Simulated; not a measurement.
# Ti2S2, PBE with spin-orbit coupling: a self-consistent calculation at fixed positions

Program: an electronic-structure code (development build), plane waves with its own PAW datasets. The cell is strained, with displaced atoms. It was generated, and needn't be a real material.

## Input

Lengths are in Å, energies in eV and positions fractional. Keys for the starting density, mixing and convergence are left out.

```yaml
crystal:
  lattice:
    - [3.234613, 0.053448, 0.044486]
    - [-1.571019, 2.687599, -0.033077]
    - [0.086032, -0.024194, 6.40753]
  atoms:
    - { symbol: Ti, position: [0.397561, 0.732621, 0.256736], spin: 1, spin_axis: [0.01343, -0.00378, 0.9999] }
    - { symbol: Ti, position: [0.658754, 0.236612, 0.753249], spin: 1, spin_axis: [0.01343, -0.00378, 0.9999] }
    - { symbol: S, position: [0.912419, 0.938608, 0.006181] }
    - { symbol: S, position: [0.99693, 0.066167, 0.478569] }
kpoints:
  mp_grid: { grid: [6, 7, 3], shift: [0.0, 0.5, 0.5] }
magnetization:
  noncollinear: true
  spin_orbit: true
scf:
  occupations: { method: fermi_dirac, width: 0.0588 }
hamiltonian:
  pseudopotentials: { kind: paw_fr }
  xc: pbe
basis:
  ecutwfc: 420
```

## Result

- Free energy: -6807.1621 eV per cell, -1701.7905 eV per atom (its zero depends on the PAW datasets)
- Energy extrapolated to zero smearing: -6807.1486 eV per cell
- Valence electrons: 36
- k-points at the start of the run: 126
- Spin: spinor wavefunctions, with every site's spin moment under 0.01 μB

Electrons near each atom are the smooth valence density's integral over a sphere (radii in Å: Ti 1.40, S 1.32). The spheres may overlap, only waves up to 11 Å⁻¹ are summed, and the values aren't ionic charges.

| Atom | Electrons |
|---|---|
| Ti 1 | 11.60 |
| Ti 2 | 11.27 |
| S 3 | 5.81 |
| S 4 | 5.85 |

Long-wave Fourier components of the smooth valence density, as its integral over the cell times exp(-iG·r), in electrons:

| h k l | d, Å | Re | Im |
|---|---|---|---|
| 0 0 1 | 6.406 | -0.19 | -0.88 |
| 0 0 2 | 3.203 | -9.72 | 1.61 |
| 1 0 0 | 2.819 | -4.98 | 3.06 |
| 1 -1 0 | 2.737 | -5.23 | 4.13 |
| 0 1 0 | 2.713 | 3.85 | -0.07 |
| 1 0 1 | 2.599 | -9.35 | 2.70 |
| 1 0 -1 | 2.562 | 8.93 | -0.05 |
| 1 -1 1 | 2.542 | 8.64 | -3.47 |
| 0 1 -1 | 2.506 | -12.3 | 0.13 |
| 1 -1 -1 | 2.492 | -8.09 | 1.84 |
| 0 1 1 | 2.491 | 12.3 | 1.94 |
| 1 0 2 | 2.137 | 9.20 | -0.87 |
| 0 0 3 | 2.135 | 0.45 | -0.62 |
| 1 -1 2 | 2.109 | 8.74 | -1.63 |

This state isn't known to be the ground state.
